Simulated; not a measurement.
# TiF4, r2SCAN50: a self-consistent calculation at fixed positions

Program: an electronic-structure code (development build), plane waves with its own PAW datasets. The system is an isolated atom, molecule or cluster in a periodic box.

## Input

Lengths are in Å, energies in eV and positions fractional. Keys for the starting density, mixing and convergence are left out.

```yaml
crystal:
  lattice:
    - [13.478843, 0.0, 0.0]
    - [0.0, 14.090122, 0.0]
    - [0.0, 0.0, 14.1905]
  atoms:
    - { symbol: Ti, position: [0.493425992, 0.507958472, 0.497685526] }
    - { symbol: F, position: [0.39930664, 0.513814861, 0.620718687] }
    - { symbol: F, position: [0.413417021, 0.529631857, 0.379281313] }
    - { symbol: F, position: [0.569333803, 0.381983314, 0.495197923] }
    - { symbol: F, position: [0.60069336, 0.618016686, 0.525443556] }
kpoints:
  mp_grid: { grid: [1, 1, 1], shift: [0, 0, 0] }
magnetization:
  spin_polarized: false
scf:
  occupations: { method: fermi_dirac }
hamiltonian:
  pseudopotentials: { kind: paw }
  xc: r2scan50
basis:
  ecutwfc: 500
```

## Result

- Free energy: -5737.0823 eV per cell, -1147.4165 eV per atom (its zero depends on the PAW datasets)
- Valence electrons: 40
- k-points at the start of the run: 1
- Spin: not polarised

Electrons near each atom are the smooth valence density's integral over a sphere (radii in Å: Ti 1.40, F 0.96). The spheres may overlap, only waves up to 11 Å⁻¹ are summed, and the values aren't ionic charges.

| Atom | Electrons |
|---|---|
| Ti 1 | 10.12 |
| F 2 | 6.63 |
| F 3 | 6.66 |
| F 4 | 6.65 |
| F 5 | 6.63 |

Long-wave Fourier components of the smooth valence density, as its integral over the cell times exp(-iG·r), in electrons:

| h k l | d, Å | Re | Im |
|---|---|---|---|
| 0 0 1 | 14.191 | -35.3 | 0.83 |
| 0 1 0 | 14.090 | -35.4 | 2.51 |
| 1 0 0 | 13.479 | -34.7 | -1.11 |
| 0 1 1 | 9.998 | 30.4 | -2.52 |
| 0 1 -1 | 9.998 | 31.3 | -1.24 |
| 1 0 1 | 9.773 | 30.6 | -1.39 |
| 1 0 -1 | 9.773 | 31.1 | -0.66 |
| 1 1 0 | 9.740 | 31.1 | 1.24 |
| 1 -1 0 | 9.740 | 30.6 | 4.58 |
| 1 1 1 | 8.030 | -26.7 | -0.12 |
| 1 1 -1 | 8.030 | -27.4 | 0.85 |
| 1 -1 1 | 8.030 | -27.4 | -0.98 |
| 1 -1 -1 | 8.030 | -26.8 | -2.90 |
| 0 0 2 | 7.095 | 24.0 | -1.55 |

This state isn't known to be the ground state.
